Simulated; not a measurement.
# Pt4Sr2Cd8, PBE: a self-consistent calculation at fixed positions

Program: an electronic-structure code (development build), plane waves with its own PAW datasets. The cell is strained, with displaced atoms. It was generated, and needn't be a real material.

## Input

Lengths are in Å, energies in eV and positions fractional. Keys for the starting density, mixing and convergence are left out.

```yaml
crystal:
  lattice:
    - [8.103036, -0.212592, -0.116708]
    - [-0.212592, 7.81355, -0.19815]
    - [-0.063515, -0.107838, 4.521299]
  atoms:
    - { symbol: Pt, position: [0.288973, 0.295107, 0.0164] }
    - { symbol: Pt, position: [0.219622, 0.781579, 0.536697] }
    - { symbol: Pt, position: [0.735799, 0.738647, 0.983744] }
    - { symbol: Pt, position: [0.790463, 0.215725, 0.487167] }
    - { symbol: Sr, position: [0.004947, 0.975281, 0.04] }
    - { symbol: Sr, position: [0.493776, 0.507931, 0.448394] }
    - { symbol: Cd, position: [0.835729, 0.382038, 0.020682] }
    - { symbol: Cd, position: [0.10907, 0.387794, 0.496704] }
    - { symbol: Cd, position: [0.156964, 0.590534, 0.034121] }
    - { symbol: Cd, position: [0.902688, 0.642284, 0.506144] }
    - { symbol: Cd, position: [0.343143, 0.056214, 0.512271] }
    - { symbol: Cd, position: [0.579947, 0.163264, 0.049417] }
    - { symbol: Cd, position: [0.654614, 0.946041, 0.497975] }
    - { symbol: Cd, position: [0.417011, 0.829047, 0.062037] }
kpoints:
  mp_grid: { grid: [3, 3, 4], shift: [0.5, 0.0, 0.0] }
magnetization:
  spin_polarized: false
scf:
  occupations: { method: methfessel_paxton, width: 0.1953 }
  lower_state_search: "off"
hamiltonian:
  pseudopotentials: { kind: paw }
  xc: pbe
basis:
  ecutwfc: 420
```

## Result

- Free energy: -123218.4668 eV per cell, -8801.3191 eV per atom (its zero depends on the PAW datasets)
- Energy extrapolated to zero smearing: -123218.4678 eV per cell
- Valence electrons: 252
- k-points at the start of the run: 19
- Spin: not polarised

Electrons near each atom are the smooth valence density's integral over a sphere (radii in Å: Pt 1.40, Sr 1.40, Cd 1.40). The spheres may overlap, only waves up to 11 Å⁻¹ are summed, and the values aren't ionic charges.

| Atom | Electrons |
|---|---|
| Pt 1 | 17.05 |
| Pt 2 | 17.23 |
| Pt 3 | 17.01 |
| Pt 4 | 17.24 |
| Sr 5 | 8.11 |
| Sr 6 | 8.09 |
| Cd 7 | 18.97 |
| Cd 8 | 18.94 |
| Cd 9 | 19.05 |
| Cd 10 | 18.93 |
| Cd 11 | 19.09 |
| Cd 12 | 19.03 |
| Cd 13 | 19.13 |
| Cd 14 | 18.98 |

Long-wave Fourier components of the smooth valence density, as its integral over the cell times exp(-iG·r), in electrons:

| h k l | d, Å | Re | Im |
|---|---|---|---|
| 1 0 0 | 8.091 | -1.94 | -1.52 |
| 0 1 0 | 7.798 | -0.81 | 2.55 |
| 1 -1 0 | 5.774 | -58.3 | 3.44 |
| 1 1 0 | 5.468 | -42.2 | 10.3 |
| 0 0 1 | 4.516 | -2.06 | -17.4 |
| 2 0 0 | 4.046 | -38.1 | 4.56 |
| 0 1 -1 | 3.996 | -10.8 | -3.64 |
| 1 0 -1 | 3.995 | -15.5 | -5.31 |
| 0 2 0 | 3.899 | -21.8 | 6.57 |
| 1 0 1 | 3.893 | -15.1 | 8.87 |
| 0 1 1 | 3.825 | -20.7 | -1.81 |
| 2 -1 0 | 3.674 | -0.64 | -0.69 |
| 1 -2 0 | 3.590 | -6.73 | -9.61 |
| 1 -1 1 | 3.584 | 12.0 | 8.73 |

This state isn't known to be the ground state.
